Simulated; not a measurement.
# HgCo2, r2SCAN: a self-consistent calculation at fixed positions

Program: an electronic-structure code (development build), plane waves with its own PAW datasets. The cell is a known structure type with other elements put in, at an estimated volume. It was generated, and needn't be a real material.

## Input

Lengths are in Å, energies in eV and positions fractional. Keys for the starting density, mixing and convergence are left out.

```yaml
crystal:
  lattice:
    - [0.0, 3.107259, 3.107259]
    - [3.107259, 0.0, 3.107259]
    - [3.107259, 3.107259, 0.0]
  atoms:
    - { symbol: Hg, position: [0.0, 0.0, 0.0] }
    - { symbol: Co, position: [0.25, 0.25, 0.25] }
    - { symbol: Co, position: [0.75, 0.75, 0.75] }
kpoints:
  mp_grid: { grid: [5, 5, 5], shift: [0.0, 0.0, 0.0] }
magnetization:
  spin_polarized: false
scf:
  occupations: { method: gaussian, width: 0.2141 }
  lower_state_search: "off"
hamiltonian:
  pseudopotentials: { kind: paw }
  xc: r2scan
basis:
  ecutwfc: 500
```

## Result

- Free energy: -24085.8874 eV per cell, -8028.6291 eV per atom (its zero depends on the PAW datasets)
- Energy extrapolated to zero smearing: -24085.7459 eV per cell
- Valence electrons: 54
- k-points at the start of the run: 10
- Spin: not polarised

Electrons near each atom are the smooth valence density's integral over a sphere (radii in Å: Hg 1.40, Co 1.39). The spheres may overlap, only waves up to 11 Å⁻¹ are summed, and the values aren't ionic charges.

| Atom | Electrons |
|---|---|
| Hg 1 | 18.66 |
| Co 2 | 16.20 |
| Co 3 | 16.20 |

Long-wave Fourier components of the smooth valence density, as its integral over the cell times exp(-iG·r), in electrons:

| h k l | d, Å | Re | Im |
|---|---|---|---|
| 0 0 1 | 3.588 | 14.2 | 0.00 |
| 0 1 0 | 3.588 | 14.2 | 0.00 |
| 1 0 0 | 3.588 | 14.2 | 0.00 |
| 1 1 1 | 3.588 | 14.2 | 0.00 |
| 0 1 1 | 3.107 | -12.7 | 0.00 |
| 1 0 1 | 3.107 | -12.7 | 0.00 |
| 1 1 0 | 3.107 | -12.7 | 0.00 |
| 0 1 -1 | 2.197 | 29.6 | 0.00 |
| 1 0 -1 | 2.197 | 29.6 | 0.00 |
| 1 1 2 | 2.197 | 29.6 | 0.00 |
| 1 2 1 | 2.197 | 29.6 | 0.00 |
| 1 -1 0 | 2.197 | 29.6 | 0.00 |
| 2 1 1 | 2.197 | 29.6 | 0.00 |
| 0 1 2 | 1.874 | 6.86 | 0.00 |

This state isn't known to be the ground state.
